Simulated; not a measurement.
# O6Sr2ReDy, PBE: a self-consistent calculation at fixed positions

Program: an electronic-structure code (development build), plane waves with its own PAW datasets. The cell matches entry 1534230 of the Crystallography Open Database, at 1.043 times its volume per atom.

## Input

Lengths are in Å, energies in eV and positions fractional. Keys for the starting density, mixing and convergence are left out.

```yaml
crystal:
  lattice:
    - [0.0, 4.163562, 4.163562]
    - [4.163562, 0.0, 4.163562]
    - [4.163562, 4.163562, 0.0]
  atoms:
    - { symbol: O, position: [0.75, 0.25, 0.25] }
    - { symbol: O, position: [0.25, 0.75, 0.25] }
    - { symbol: O, position: [0.25, 0.75, 0.75] }
    - { symbol: O, position: [0.75, 0.25, 0.75] }
    - { symbol: O, position: [0.25, 0.25, 0.75] }
    - { symbol: O, position: [0.75, 0.75, 0.25] }
    - { symbol: Sr, position: [0.25, 0.25, 0.25] }
    - { symbol: Sr, position: [0.75, 0.75, 0.75] }
    - { symbol: Re, position: [0.0, 0.0, 0.0] }
    - { symbol: Dy, position: [0.5, 0.5, 0.5] }
kpoints:
  mp_grid: { grid: [4, 4, 4], shift: [0.0, 0.0, 0.0] }
magnetization:
  spin_polarized: false
scf:
  occupations: { method: fermi_dirac }
  lower_state_search: "off"
hamiltonian:
  pseudopotentials: { kind: paw }
  xc: pbe
basis:
  ecutwfc: 420
```

## Result

- Free energy: -31971.7782 eV per cell, -3197.1778 eV per atom (its zero depends on the PAW datasets)
- Energy extrapolated to zero smearing: -31971.4345 eV per cell
- Valence electrons: 91
- k-points at the start of the run: 8
- Spin: not polarised

Electrons near each atom are the smooth valence density's integral over a sphere (radii in Å: O 0.95, Sr 1.40, Re 1.40, Dy 1.40). The spheres may overlap, only waves up to 11 Å⁻¹ are summed, and the values aren't ionic charges.

| Atom | Electrons |
|---|---|
| O 1 | 5.67 |
| O 2 | 5.67 |
| O 3 | 5.67 |
| O 4 | 5.67 |
| O 5 | 5.67 |
| O 6 | 5.67 |
| Sr 7 | 7.94 |
| Sr 8 | 7.94 |
| Re 9 | 13.67 |
| Dy 10 | 18.73 |

Long-wave Fourier components of the smooth valence density, as the integral over the cell of the density times exp(-iG·r), in electrons:

| h k l | d, Å | Re | Im |
|---|---|---|---|
| 0 0 1 | 4.808 | -4.85 | 0.00 |
| 0 1 0 | 4.808 | -4.85 | 0.00 |
| 1 0 0 | 4.808 | -4.85 | 0.00 |
| 1 1 1 | 4.808 | -4.85 | 0.00 |
| 0 1 1 | 4.164 | 23.8 | 0.00 |
| 1 0 1 | 4.164 | 23.8 | 0.00 |
| 1 1 0 | 4.164 | 23.8 | 0.00 |
| 1 2 1 | 2.944 | 20.5 | 0.00 |
| 2 1 1 | 2.944 | 20.5 | 0.00 |
| 0 1 -1 | 2.944 | 20.5 | 0.00 |
| 1 0 -1 | 2.944 | 20.5 | 0.00 |
| 1 1 2 | 2.944 | 20.5 | 0.00 |
| 1 -1 0 | 2.944 | 20.5 | 0.00 |
| 0 1 2 | 2.511 | -4.42 | 0.00 |

This state isn't known to be the ground state. Spin polarisation was switched off, and a magnetic state may lie much lower.
